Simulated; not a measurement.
# F8Li4Se4, PBE: a self-consistent calculation at fixed positions

Program: an electronic-structure code (development build), plane waves with its own PAW datasets. The cell is a known structure type with other elements put in, then strained and with its atoms displaced. It was generated, and needn't be a real material.

## Input

Lengths are in Å, energies in eV and positions fractional. Keys for the starting density, mixing and convergence are left out.

```yaml
crystal:
  lattice:
    - [5.208802, -0.008472, -0.013448]
    - [2.612606, -5.032047, -0.012524]
    - [0.118525, -0.008314, -7.082656]
  atoms:
    - { symbol: F, position: [0.666142, 0.68048, 0.741921] }
    - { symbol: F, position: [0.339596, 0.320979, 0.256142] }
    - { symbol: Li, position: [0.458538, 0.574761, 0.637022] }
    - { symbol: Li, position: [0.958742, 0.589732, 0.864276] }
    - { symbol: Li, position: [0.541001, 0.418163, 0.366232] }
    - { symbol: Li, position: [0.037269, 0.420953, 0.139145] }
    - { symbol: Se, position: [0.661428, 0.182797, 0.92898] }
    - { symbol: Se, position: [0.167084, 0.181214, 0.569761] }
    - { symbol: Se, position: [0.347024, 0.816771, 0.075516] }
    - { symbol: Se, position: [0.826004, 0.829852, 0.434165] }
    - { symbol: F, position: [0.158795, 0.703341, 0.750174] }
    - { symbol: F, position: [0.850547, 0.304261, 0.252011] }
    - { symbol: F, position: [0.591937, 0.286239, 0.567855] }
    - { symbol: F, position: [0.119544, 0.276703, 0.923903] }
    - { symbol: F, position: [0.417259, 0.694981, 0.430413] }
    - { symbol: F, position: [0.897583, 0.720448, 0.073454] }
kpoints:
  mp_grid: { grid: [4, 4, 3], shift: [0.5, 0.5, 0.5] }
magnetization:
  spin_polarized: false
scf:
  occupations: { method: fermi_dirac }
  lower_state_search: "off"
hamiltonian:
  pseudopotentials: { kind: paw }
  xc: pbe
basis:
  ecutwfc: 420
```

## Result

- Free energy: -29155.2942 eV per cell, -1822.2059 eV per atom (its zero depends on the PAW datasets)
- Energy extrapolated to zero smearing: -29155.1360 eV per cell
- Valence electrons: 132
- k-points at the start of the run: 24
- Spin: not polarised

Electrons near each atom are the smooth valence density's integral over a sphere (radii in Å: F 0.96, Li 1.40, Se 1.40). The spheres may overlap, only waves up to 11 Å⁻¹ are summed, and the values aren't ionic charges.

| Atom | Electrons |
|---|---|
| F 1 | 6.71 |
| F 2 | 6.72 |
| Li 3 | 8.66 |
| Li 4 | 7.59 |
| Li 5 | 9.17 |
| Li 6 | 7.74 |
| Se 7 | 14.34 |
| Se 8 | 14.33 |
| Se 9 | 14.33 |
| Se 10 | 14.32 |
| F 11 | 6.72 |
| F 12 | 6.72 |
| F 13 | 6.76 |
| F 14 | 6.71 |
| F 15 | 6.79 |
| F 16 | 6.74 |

Long-wave Fourier components of the smooth valence density, as its integral over the cell times exp(-iG·r), in electrons:

| h k l | d, Å | Re | Im |
|---|---|---|---|
| 0 0 1 | 7.082 | -1.40 | -0.02 |
| 0 1 0 | 5.028 | -0.79 | -0.45 |
| 1 1 0 | 4.630 | -0.34 | 0.50 |
| 1 0 0 | 4.618 | -2.41 | 0.39 |
| 0 1 1 | 4.104 | 4.03 | 0.91 |
| 0 1 -1 | 4.095 | -3.02 | 0.14 |
| 1 1 1 | 3.908 | 2.31 | -0.34 |
| 1 0 1 | 3.897 | 1.02 | -0.07 |
| 1 1 -1 | 3.844 | 3.16 | 0.04 |
| 1 0 -1 | 3.840 | 0.38 | -1.24 |
| 0 0 2 | 3.541 | 19.5 | -0.54 |
| 0 1 2 | 2.898 | 19.9 | -0.57 |
| 0 1 -2 | 2.892 | 14.4 | -0.30 |
| 1 1 2 | 2.838 | -19.5 | 1.97 |

This state isn't known to be the ground state.
